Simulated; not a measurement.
# Ni6I4F, r2SCAN: a self-consistent calculation at fixed positions

Program: an electronic-structure code (development build), plane waves with its own PAW datasets. The cell is a crystal's, with a point defect. It was generated, and needn't be a real material.

## Input

Lengths are in Å, energies in eV and positions fractional. Keys for the starting density, mixing and convergence are left out.

```yaml
crystal:
  lattice:
    - [6.817449, -0.12889, 0.034129]
    - [-0.12889, 6.778447, 0.041245]
    - [0.034129, 0.041245, 6.654585]
  atoms:
    - { symbol: Ni, position: [0.994733, 0.50662, 0.482751] }
    - { symbol: Ni, position: [0.012935, 0.497316, 0.004219] }
    - { symbol: Ni, position: [0.487025, 0.995025, 0.506907] }
    - { symbol: Ni, position: [0.007101, 0.984969, 0.499064] }
    - { symbol: Ni, position: [0.490584, 0.99734, 0.997212] }
    - { symbol: Ni, position: [0.494289, 0.51123, 0.011505] }
    - { symbol: I, position: [0.238407, 0.259986, 0.267169] }
    - { symbol: I, position: [0.260768, 0.761252, 0.744171] }
    - { symbol: I, position: [0.766833, 0.749864, 0.25017] }
    - { symbol: I, position: [0.746805, 0.247911, 0.743647] }
    - { symbol: F, position: [0.29096, 0.770421, 0.244287] }
kpoints:
  mp_grid: { grid: [3, 3, 3], shift: [0.0, 0.5, 0.5] }
magnetization:
  spin_polarized: false
scf:
  occupations: { method: fermi_dirac }
  lower_state_search: "off"
hamiltonian:
  pseudopotentials: { kind: paw }
  xc: r2scan
basis:
  ecutwfc: 500
```

## Result

- Free energy: -65982.9986 eV per cell, -5998.4544 eV per atom (its zero depends on the PAW datasets)
- Energy extrapolated to zero smearing: -65982.6019 eV per cell
- Valence electrons: 183
- k-points at the start of the run: 14
- Spin: not polarised

Electrons near each atom are the smooth valence density's integral over a sphere (radii in Å: Ni 1.38, I 1.40, F 0.96). The spheres may overlap, only waves up to 11 Å⁻¹ are summed, and the values aren't ionic charges.

| Atom | Electrons |
|---|---|
| Ni 1 | 17.05 |
| Ni 2 | 16.98 |
| Ni 3 | 17.03 |
| Ni 4 | 17.03 |
| Ni 5 | 16.97 |
| Ni 6 | 16.94 |
| I 7 | 15.00 |
| I 8 | 15.03 |
| I 9 | 15.00 |
| I 10 | 14.99 |
| F 11 | 6.62 |

Long-wave Fourier components of the smooth valence density, as its integral over the cell times exp(-iG·r), in electrons:

| h k l | d, Å | Re | Im |
|---|---|---|---|
| 1 0 0 | 6.814 | -0.32 | -11.2 |
| 0 1 0 | 6.774 | 1.14 | 10.8 |
| 0 0 1 | 6.654 | -2.49 | -9.33 |
| 1 -1 0 | 4.898 | -38.6 | -0.54 |
| 1 0 1 | 4.786 | -38.0 | -4.20 |
| 0 1 1 | 4.777 | -24.8 | 5.52 |
| 1 0 -1 | 4.736 | -25.4 | 3.87 |
| 0 1 -1 | 4.718 | -38.2 | -5.18 |
| 1 1 0 | 4.715 | -25.5 | -4.18 |
| 1 -1 -1 | 3.947 | -1.98 | 48.8 |
| 1 -1 1 | 3.942 | 0.67 | -36.3 |
| 1 1 1 | 3.877 | 0.65 | 42.4 |
| 1 1 -1 | 3.818 | 0.27 | -41.8 |
| 2 0 0 | 3.407 | 36.4 | 7.10 |

This state isn't known to be the ground state.
